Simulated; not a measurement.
# Li2SnGe, r2SCAN: a self-consistent calculation at fixed positions

Program: an electronic-structure code (development build), plane waves with its own PAW datasets. The cell is a known structure type with other elements put in, then strained and with its atoms displaced. It was generated, and needn't be a real material.

## Input

Lengths are in Å, energies in eV and positions fractional. Keys for the starting density, mixing and convergence are left out.

```yaml
crystal:
  lattice:
    - [-0.000251, 3.396127, 3.398445]
    - [3.394761, 0.016887, 3.381308]
    - [3.400568, 3.384796, 0.01108]
  atoms:
    - { symbol: Li, position: [0.24899, 0.235822, 0.263587] }
    - { symbol: Li, position: [0.751319, 0.761919, 0.768075] }
    - { symbol: Sn, position: [0.998852, 0.999485, 0.988859] }
    - { symbol: Ge, position: [0.502741, 0.494713, 0.514905] }
kpoints:
  mp_grid: { grid: [5, 5, 5], shift: [0.0, 0.0, 0.0] }
magnetization:
  spin_polarized: false
scf:
  occupations: { method: fermi_dirac }
  lower_state_search: "off"
hamiltonian:
  pseudopotentials: { kind: paw }
  xc: r2scan
basis:
  ecutwfc: 500
```

## Result

- Free energy: -10752.6596 eV per cell, -2688.1649 eV per atom (its zero depends on the PAW datasets)
- Energy extrapolated to zero smearing: -10752.6405 eV per cell
- Valence electrons: 34
- k-points at the start of the run: 63
- Spin: not polarised

Electrons near each atom are the smooth valence density's integral over a sphere (radii in Å: Li 1.40, Sn 1.40, Ge 1.40). The spheres may overlap, only waves up to 11 Å⁻¹ are summed, and the values aren't ionic charges.

| Atom | Electrons |
|---|---|
| Li 1 | 2.63 |
| Li 2 | 2.64 |
| Sn 3 | 12.15 |
| Ge 4 | 12.69 |

Long-wave Fourier components of the smooth valence density, as its integral over the cell times exp(-iG·r), in electrons:

| h k l | d, Å | Re | Im |
|---|---|---|---|
| 1 0 0 | 3.923 | -1.08 | 0.26 |
| 1 1 1 | 3.923 | -1.58 | 1.70 |
| 0 0 1 | 3.906 | -1.04 | 1.73 |
| 0 1 0 | 3.897 | -0.76 | -0.33 |
| 0 1 1 | 3.398 | 15.4 | 0.40 |
| 1 1 0 | 3.384 | 15.4 | 0.24 |
| 1 0 1 | 3.382 | 15.3 | -0.05 |
| 2 1 1 | 2.402 | 18.0 | -0.52 |
| 1 0 -1 | 2.400 | 18.0 | 0.55 |
| 1 1 2 | 2.399 | 17.7 | -1.06 |
| 1 2 1 | 2.396 | 17.9 | -0.10 |
| 1 -1 0 | 2.395 | 18.0 | -0.42 |
| 0 1 -1 | 2.382 | 17.8 | 0.96 |
| 1 -1 -1 | 2.049 | -1.75 | -0.63 |

This state isn't known to be the ground state.
